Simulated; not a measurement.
# Sc3H6, r2SCAN: a self-consistent calculation at fixed positions

Program: an electronic-structure code (development build), plane waves with its own PAW datasets. The cell is a slab in vacuum. It was generated, and needn't be a real material.

## Input

Lengths are in Å, energies in eV and positions fractional. Keys for the starting density, mixing and convergence are left out.

```yaml
crystal:
  lattice:
    - [3.324239, 0.0, 0.0]
    - [0.159108, -4.880102, 0.0]
    - [0.0, 0.0, 18.006592]
  atoms:
    - { symbol: Sc, position: [0.266591, 0.758581, 0.048615] }
    - { symbol: Sc, position: [0.81202, 0.251736, 0.144944] }
    - { symbol: Sc, position: [0.332351, 0.747763, 0.234634] }
    - { symbol: H, position: [0.753947, 0.001978, 0.044942] }
    - { symbol: H, position: [0.281287, 0.50658, 0.14253] }
    - { symbol: H, position: [0.831643, 0.989294, 0.236851] }
    - { symbol: H, position: [0.754078, 0.496437, 0.048343] }
    - { symbol: H, position: [0.289656, 0.989291, 0.143627] }
    - { symbol: H, position: [0.828097, 0.495459, 0.239918] }
kpoints:
  mp_grid: { grid: [5, 4, 1], shift: [0.0, 0.0, 0.0] }
magnetization:
  spin_polarized: false
scf:
  occupations: { method: fermi_dirac }
  lower_state_search: "off"
hamiltonian:
  pseudopotentials: { kind: paw }
  xc: r2scan
basis:
  ecutwfc: 500
```

## Result

- Free energy: -6521.0737 eV per cell, -724.5637 eV per atom (its zero depends on the PAW datasets)
- Energy extrapolated to zero smearing: -6521.0133 eV per cell
- Valence electrons: 39
- k-points at the start of the run: 11
- Spin: not polarised

Electrons near each atom are the smooth valence density's integral over a sphere (radii in Å: Sc 1.40, H 0.66). The spheres may overlap, only waves up to 11 Å⁻¹ are summed, and the values aren't ionic charges.

| Atom | Electrons |
|---|---|
| Sc 1 | 9.48 |
| Sc 2 | 9.57 |
| Sc 3 | 9.52 |
| H 4 | 0.69 |
| H 5 | 0.71 |
| H 6 | 0.70 |
| H 7 | 0.68 |
| H 8 | 0.72 |
| H 9 | 0.69 |

Long-wave Fourier components of the smooth valence density, as its integral over the cell times exp(-iG·r), in electrons:

| h k l | d, Å | Re | Im |
|---|---|---|---|
| 0 0 1 | 18.007 | 21.2 | -26.6 |
| 0 0 2 | 9.003 | -4.96 | -21.0 |
| 0 0 3 | 6.002 | -6.60 | -2.65 |
| 0 1 0 | 4.880 | 0.23 | 8.38 |
| 0 1 1 | 4.710 | 4.65 | 3.73 |
| 0 1 -1 | 4.710 | -3.91 | 3.58 |
| 0 0 4 | 4.502 | 4.03 | -1.01 |
| 0 1 2 | 4.290 | -0.82 | 0.42 |
| 0 1 -2 | 4.290 | 1.81 | 0.70 |
| 0 1 3 | 3.787 | -3.73 | 8.48 |
| 0 1 -3 | 3.787 | 4.39 | 9.18 |
| 0 0 5 | 3.601 | 3.01 | -8.31 |
| 1 0 0 | 3.322 | -0.90 | -4.49 |
| 0 1 4 | 3.309 | 7.11 | 14.1 |

This state isn't known to be the ground state.
